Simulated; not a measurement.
# Ni2Sn4S8, BLYP: a self-consistent calculation at fixed positions

Program: an electronic-structure code (development build), plane waves with its own PAW datasets. The cell is a known structure type with other elements put in, then strained and with its atoms displaced. It was generated, and needn't be a real material.

## Input

Lengths are in Å, energies in eV and positions fractional. Keys for the starting density, mixing and convergence are left out.

```yaml
crystal:
  lattice:
    - [0.061257, 5.115, 5.292672]
    - [5.472463, -0.12433, 5.47826]
    - [5.229601, 5.057726, 0.118532]
  atoms:
    - { symbol: Ni, position: [0.033104, 0.006915, 0.984352] }
    - { symbol: Ni, position: [0.253397, 0.222352, 0.25859] }
    - { symbol: Sn, position: [0.626234, 0.615037, 0.6255] }
    - { symbol: Sn, position: [0.128226, 0.632952, 0.616571] }
    - { symbol: Sn, position: [0.618645, 0.608314, 0.136217] }
    - { symbol: Sn, position: [0.620079, 0.09846, 0.655431] }
    - { symbol: S, position: [0.379016, 0.394101, 0.380561] }
    - { symbol: S, position: [0.408239, 0.865455, 0.857203] }
    - { symbol: S, position: [0.390826, 0.380913, 0.855414] }
    - { symbol: S, position: [0.866897, 0.424438, 0.86091] }
    - { symbol: S, position: [0.858394, 0.380323, 0.374858] }
    - { symbol: S, position: [0.861688, 0.857815, 0.866181] }
    - { symbol: S, position: [0.385533, 0.864519, 0.368011] }
    - { symbol: S, position: [0.861115, 0.871501, 0.399018] }
kpoints:
  mp_grid: { grid: [3, 3, 3], shift: [0.0, 0.5, 0.5] }
magnetization:
  spin_polarized: false
scf:
  occupations: { method: fermi_dirac }
  lower_state_search: "off"
hamiltonian:
  pseudopotentials: { kind: paw }
  xc: blyp
basis:
  ecutwfc: 420
```

## Result

- Free energy: -43112.6163 eV per cell, -3079.4726 eV per atom (its zero depends on the PAW datasets)
- Energy extrapolated to zero smearing: -43112.5389 eV per cell
- Valence electrons: 140
- k-points at the start of the run: 14
- Spin: not polarised

Electrons near each atom are the smooth valence density's integral over a sphere (radii in Å: Ni 1.38, Sn 1.40, S 1.32). The spheres may overlap, only waves up to 11 Å⁻¹ are summed, and the values aren't ionic charges.

| Atom | Electrons |
|---|---|
| Ni 1 | 17.29 |
| Ni 2 | 17.44 |
| Sn 3 | 12.38 |
| Sn 4 | 12.39 |
| Sn 5 | 12.46 |
| Sn 6 | 12.42 |
| S 7 | 5.44 |
| S 8 | 5.56 |
| S 9 | 5.43 |
| S 10 | 5.50 |
| S 11 | 5.42 |
| S 12 | 5.49 |
| S 13 | 5.44 |
| S 14 | 5.43 |

Long-wave Fourier components of the smooth valence density, as its integral over the cell times exp(-iG·r), in electrons:

| h k l | d, Å | Re | Im |
|---|---|---|---|
| 0 1 0 | 6.287 | 0.65 | 2.97 |
| 1 1 1 | 6.090 | -4.50 | -5.46 |
| 1 0 0 | 6.006 | -3.84 | -1.53 |
| 0 0 1 | 5.917 | -2.08 | 3.79 |
| 1 1 0 | 5.319 | -1.12 | -6.61 |
| 0 1 1 | 5.311 | -0.70 | -1.03 |
| 1 0 1 | 5.146 | -3.00 | -0.50 |
| 1 2 1 | 3.870 | 30.2 | 0.49 |
| 1 -1 0 | 3.761 | 29.9 | -5.72 |
| 0 1 -1 | 3.720 | 30.3 | -3.24 |
| 2 1 1 | 3.678 | 28.9 | -3.67 |
| 1 0 -1 | 3.656 | 29.1 | -2.02 |
| 1 1 2 | 3.634 | 29.6 | -1.52 |
| 0 2 1 | 3.280 | 21.4 | 25.5 |

This state isn't known to be the ground state.
